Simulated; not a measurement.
# Te6Ta2Nb, a composed functional: a self-consistent calculation at fixed positions

Program: an electronic-structure code (development build), plane waves with its own PAW datasets. The cell is a crystal's, with a point defect. It was generated, and needn't be a real material.

## Input

Lengths are in Å, energies in eV and positions fractional. Keys for the starting density, mixing and convergence are left out.

```yaml
crystal:
  lattice:
    - [0.003108, 3.633778, -0.004922]
    - [3.082885, -1.823297, 6.704223]
    - [6.505142, 0.014626, -6.715831]
  atoms:
    - { symbol: Te, position: [0.957974, 0.981454, 0.690773] }
    - { symbol: Te, position: [0.980587, 0.021502, 0.333112] }
    - { symbol: Ta, position: [0.705653, 0.280598, 0.280854] }
    - { symbol: Nb, position: [0.374569, 0.722537, 0.698466] }
    - { symbol: Te, position: [0.322887, 0.582333, 0.39411] }
    - { symbol: Te, position: [0.686187, 0.398211, 0.613752] }
    - { symbol: Ta, position: [0.940729, 0.980991, 0.000754] }
    - { symbol: Te, position: [0.614845, 0.285502, 0.024801] }
    - { symbol: Te, position: [0.337104, 0.704856, 0.968823] }
kpoints:
  mp_grid: { grid: [4, 2, 1], shift: [0, 0, 0] }
magnetization:
  spin_polarized: false
scf:
  occupations: { method: fermi_dirac }
hamiltonian:
  pseudopotentials: { kind: paw }
  xc: { preset: r2scan0, exx: 0.262 }
basis:
  ecutwfc: 500
```

## Result

The hybrid ran on the mesh above. Its free energy and density were then corrected to a 5×3×2 mesh, by adding the change that an r2SCAN run showed between the two meshes.

- Free energy: -66413.7180 eV per cell, -7379.3020 eV per atom (its zero depends on the PAW datasets)
- Valence electrons: 135
- k-points at the start of the run: 6
- Spin: not polarised

Electrons near each atom are the smooth valence density's integral over a sphere (radii in Å: Te 1.40, Ta 1.40, Nb 1.40). The spheres may overlap, only waves up to 11 Å⁻¹ are summed, and the values aren't ionic charges.

| Atom | Electrons |
|---|---|
| Te 1 | 14.28 |
| Te 2 | 14.19 |
| Ta 3 | 11.34 |
| Nb 4 | 11.51 |
| Te 5 | 14.31 |
| Te 6 | 14.16 |
| Ta 7 | 11.18 |
| Te 8 | 14.37 |
| Te 9 | 14.39 |

Long-wave Fourier components of the smooth valence density, as its integral over the cell times exp(-iG·r), in electrons:

| h k l | d, Å | Re | Im |
|---|---|---|---|
| 0 0 1 | 8.717 | -0.69 | 1.71 |
| 0 1 0 | 6.878 | 4.33 | -0.46 |
| 0 1 -1 | 6.706 | 30.4 | -0.16 |
| 0 1 1 | 4.644 | -6.79 | 1.63 |
| 0 1 -2 | 4.488 | -2.74 | 0.44 |
| 0 0 2 | 4.359 | 5.47 | 0.72 |
| 0 2 -1 | 3.686 | -13.0 | 2.07 |
| 1 -1 0 | 3.514 | 1.35 | 8.07 |
| 1 0 0 | 3.513 | -2.12 | 6.98 |
| 0 2 0 | 3.439 | 3.30 | 1.54 |
| 1 -1 1 | 3.372 | -6.54 | -1.95 |
| 1 0 -1 | 3.365 | -7.58 | 2.14 |
| 0 2 -2 | 3.353 | -31.7 | -5.89 |
| 0 1 2 | 3.196 | -19.2 | 2.35 |

This state isn't known to be the ground state.
